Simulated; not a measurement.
# SnMnF6, PBE +U: a self-consistent calculation at fixed positions

Program: an electronic-structure code (development build), plane waves with its own PAW datasets. The cell is strained, with displaced atoms. It was generated, and needn't be a real material.

## Input

Lengths are in Å, energies in eV and positions fractional. Keys for the starting density, mixing and convergence are left out.

```yaml
crystal:
  lattice:
    - [2.637135, 4.737605, -0.10603]
    - [-2.776376, 4.817996, 0.038152]
    - [-0.079166, -3.219334, 4.719629]
  atoms:
    - { symbol: Sn, position: [0.968111, 0.011971, 0.996713] }
    - { symbol: Mn, position: [0.540332, 0.508275, 0.518082] }
    - { symbol: F, position: [0.456481, 0.777278, 0.259784] }
    - { symbol: F, position: [0.044295, 0.388424, 0.248824] }
    - { symbol: F, position: [0.777825, 0.036112, 0.233025] }
    - { symbol: F, position: [0.604943, 0.192309, 0.765555] }
    - { symbol: F, position: [0.011573, 0.548929, 0.729501] }
    - { symbol: F, position: [0.168345, 0.989237, 0.709574] }
kpoints:
  mp_grid: { grid: [4, 4, 4], shift: [0.0, 0.5, 0.0] }
magnetization:
  spin_polarized: true
scf:
  occupations: { method: fermi_dirac }
hamiltonian:
  pseudopotentials: { kind: paw }
  xc: pbe
  hubbard:
    projectors: all-electron-ortho-atomic
    sites: [{ species: Mn, l: d, u_eff: 3.0 }]
basis:
  ecutwfc: 420
```

## Result

- Free energy: -14772.6430 eV per cell, -1846.5804 eV per atom (its zero depends on the PAW datasets)
- Energy extrapolated to zero smearing: -14772.6430 eV per cell
- Valence electrons: 71
- k-points at the start of the run: 32
- Spin: collinear
- Total spin moment of the cell: about 5.0 μB

Electrons near each atom are the smooth valence density's integral over a sphere (radii in Å: Sn 1.40, Mn 1.40, F 0.96). The spheres may overlap, only waves up to 11 Å⁻¹ are summed, and the values aren't ionic charges. The spin moments are the program's own, from other spheres that don't overlap.

| Atom | Electrons | Spin moment, μB |
|---|---|---|
| Sn 1 | 12.64 | 0.00 |
| Mn 2 | 13.35 | 4.42 |
| F 3 | 6.62 | 0.02 |
| F 4 | 6.68 | 0.01 |
| F 5 | 6.68 | 0.01 |
| F 6 | 6.79 | 0.01 |
| F 7 | 6.62 | 0.02 |
| F 8 | 6.61 | 0.01 |

Eigenvalues of the Hubbard occupation matrices (spin up; spin down):

- Mn 2 3d: 1.00 1.00 1.00 1.00 1.00; 0.01 0.01 0.01 0.04 0.05

Long-wave Fourier components of the smooth valence density, as its integral over the cell times exp(-iG·r), in electrons:

| h k l | d, Å | Re | Im |
|---|---|---|---|
| 0 0 1 | 4.692 | -3.19 | 1.34 |
| 0 1 0 | 4.570 | 3.18 | -2.97 |
| 1 1 -1 | 4.544 | 4.94 | 3.96 |
| 1 0 0 | 4.342 | 3.85 | 5.61 |
| 1 0 -1 | 3.976 | 14.8 | -0.57 |
| 1 1 0 | 3.924 | 17.3 | -2.32 |
| 0 1 -1 | 3.876 | 16.6 | -1.72 |
| 0 1 1 | 2.886 | 21.2 | -3.39 |
| 1 1 -2 | 2.854 | 21.6 | -0.31 |
| 1 2 -1 | 2.780 | 0.65 | -1.90 |
| 1 0 1 | 2.735 | 18.9 | 2.87 |
| 2 1 -1 | 2.708 | 4.12 | -1.60 |
| 1 -1 0 | 2.703 | 3.94 | 5.58 |
| 1 0 -2 | 2.467 | -4.77 | 4.33 |

This state isn't known to be the ground state.
